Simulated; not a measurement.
# Cr2O2Br2, r2SCANh: a self-consistent calculation at fixed positions

Program: an electronic-structure code (development build), plane waves with its own PAW datasets. The cell is strained, with displaced atoms. It was generated, and needn't be a real material.

## Input

Lengths are in Å, energies in eV and positions fractional. Keys for the starting density, mixing and convergence are left out.

```yaml
crystal:
  lattice:
    - [3.647739, -0.013033, 0.001883]
    - [-0.010904, 3.253056, 0.042466]
    - [0.004076, 0.109844, 8.44323]
  atoms:
    - { symbol: Cr, position: [0.188151, 0.221472, 0.110347], spin: 3.0 }
    - { symbol: Cr, position: [0.75242, 0.767785, 0.905738], spin: 3.0 }
    - { symbol: O, position: [0.224975, 0.745935, 0.961957] }
    - { symbol: O, position: [0.742302, 0.250982, 0.050998] }
    - { symbol: Br, position: [0.282798, 0.744746, 0.318579] }
    - { symbol: Br, position: [0.764689, 0.28406, 0.681736] }
kpoints:
  mp_grid: { grid: [3, 3, 1], shift: [0, 0, 0] }
magnetization:
  spin_polarized: true
scf:
  occupations: { method: gaussian, width: 0.0375 }
hamiltonian:
  pseudopotentials: { kind: paw }
  xc: r2scanh
basis:
  ecutwfc: 500
```

## Result

The hybrid ran on the mesh above. Its free energy and density were then corrected to a 5×6×2 mesh, by adding the change that an r2SCAN run showed between the two meshes.

- Free energy: -13490.8999 eV per cell, -2248.4833 eV per atom (its zero depends on the PAW datasets)
- Valence electrons: 54
- k-points at the start of the run: 5
- Spin: collinear
- Total spin moment of the cell: about 6.0 μB

Electrons near each atom are the smooth valence density's integral over a sphere (radii in Å: Cr 1.40, O 0.95, Br 1.40). The spheres may overlap, only waves up to 11 Å⁻¹ are summed, and the values aren't ionic charges. The spin moments are the program's own, from other spheres that don't overlap.

| Atom | Electrons | Spin moment, μB |
|---|---|---|
| Cr 1 | 14.30 | 2.15 |
| Cr 2 | 14.06 | 2.29 |
| O 3 | 5.88 | 0.05 |
| O 4 | 5.92 | 0.05 |
| Br 5 | 6.24 | -0.01 |
| Br 6 | 6.18 | -0.02 |

Long-wave Fourier components of the smooth valence density, as its integral over the cell times exp(-iG·r), in electrons:

| h k l | d, Å | Re | Im |
|---|---|---|---|
| 0 0 1 | 8.441 | 26.8 | -1.49 |
| 0 0 2 | 4.221 | 9.02 | -1.36 |
| 1 0 0 | 3.648 | 4.22 | 0.85 |
| 1 0 1 | 3.350 | -11.2 | -0.05 |
| 1 0 -1 | 3.347 | 18.5 | 2.23 |
| 0 1 0 | 3.252 | 1.89 | 0.17 |
| 0 1 1 | 3.062 | -5.90 | -0.31 |
| 0 1 -1 | 3.009 | 10.5 | 1.68 |
| 0 0 3 | 2.814 | 4.41 | 0.22 |
| 1 0 2 | 2.761 | -6.85 | -1.74 |
| 1 0 -2 | 2.758 | 9.45 | 4.67 |
| 0 1 2 | 2.609 | -22.6 | 1.60 |
| 0 1 -2 | 2.544 | 23.7 | 2.29 |
| 1 -1 0 | 2.436 | 4.70 | 1.90 |

This state isn't known to be the ground state. A hybrid can settle in a wrong state on a partly filled d or f shell, so these values are doubtful.
